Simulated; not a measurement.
# Sb2Cd2Br2S4, PBEsol: a self-consistent calculation at fixed positions

Program: an electronic-structure code (development build), plane waves with its own PAW datasets. The cell is strained, with displaced atoms. It was generated, and needn't be a real material.

## Input

Lengths are in Å, energies in eV and positions fractional. Keys for the starting density, mixing and convergence are left out.

```yaml
crystal:
  lattice:
    - [-0.051851, 4.000579, 0.001279]
    - [6.65846, -2.085618, -0.044803]
    - [0.257824, -0.005612, -9.633793]
  atoms:
    - { symbol: Sb, position: [0.282761, 0.572333, 0.312521] }
    - { symbol: Sb, position: [0.717426, 0.418765, 0.69127] }
    - { symbol: Cd, position: [0.007451, 0.003588, 0.001581] }
    - { symbol: Cd, position: [0.009339, 0.007376, 0.493013] }
    - { symbol: Br, position: [0.369693, 0.722539, 0.92469] }
    - { symbol: Br, position: [0.628663, 0.266717, 0.068998] }
    - { symbol: S, position: [0.368511, 0.715561, 0.551602] }
    - { symbol: S, position: [0.659601, 0.298128, 0.445978] }
    - { symbol: S, position: [0.912366, 0.823286, 0.26158] }
    - { symbol: S, position: [0.089973, 0.170117, 0.746302] }
kpoints:
  mp_grid: { grid: [5, 3, 2], shift: [0.5, 0.0, 0.5] }
magnetization:
  spin_polarized: false
scf:
  occupations: { method: fermi_dirac, width: 0.0217 }
  lower_state_search: "off"
hamiltonian:
  pseudopotentials: { kind: paw }
  xc: pbesol
basis:
  ecutwfc: 420
```

## Result

- Free energy: -38201.9444 eV per cell, -3820.1944 eV per atom (its zero depends on the PAW datasets)
- Energy extrapolated to zero smearing: -38201.9444 eV per cell
- Valence electrons: 108
- k-points at the start of the run: 15
- Spin: not polarised

Electrons near each atom are the smooth valence density's integral over a sphere (radii in Å: Sb 1.40, Cd 1.40, Br 1.40, S 1.32). The spheres may overlap, only waves up to 11 Å⁻¹ are summed, and the values aren't ionic charges.

| Atom | Electrons |
|---|---|
| Sb 1 | 12.89 |
| Sb 2 | 12.87 |
| Cd 3 | 18.60 |
| Cd 4 | 18.61 |
| Br 5 | 6.02 |
| Br 6 | 6.04 |
| S 7 | 5.22 |
| S 8 | 5.25 |
| S 9 | 5.27 |
| S 10 | 5.25 |

Long-wave Fourier components of the smooth valence density, as the integral over the cell of the density times exp(-iG·r), in electrons:

| h k l | d, Å | Re | Im |
|---|---|---|---|
| 0 0 1 | 9.632 | -9.78 | -0.73 |
| 0 1 0 | 6.627 | 13.6 | -1.68 |
| 0 1 1 | 5.547 | 20.0 | -0.57 |
| 0 1 -1 | 5.377 | -2.30 | 0.64 |
| 0 0 2 | 4.816 | 21.0 | 2.32 |
| 0 1 2 | 3.959 | 29.4 | -0.48 |
| 1 -1 0 | 3.857 | 21.8 | -0.22 |
| 0 1 -2 | 3.836 | 47.8 | -0.94 |
| 1 0 0 | 3.802 | 22.5 | -1.31 |
| 1 -1 -1 | 3.593 | -8.73 | 0.66 |
| 1 -1 1 | 3.568 | 11.4 | -1.60 |
| 1 0 1 | 3.548 | -10.0 | -1.02 |
| 1 0 -1 | 3.525 | 10.9 | 1.00 |
| 0 2 0 | 3.314 | 24.0 | -1.51 |

This state isn't known to be the ground state.
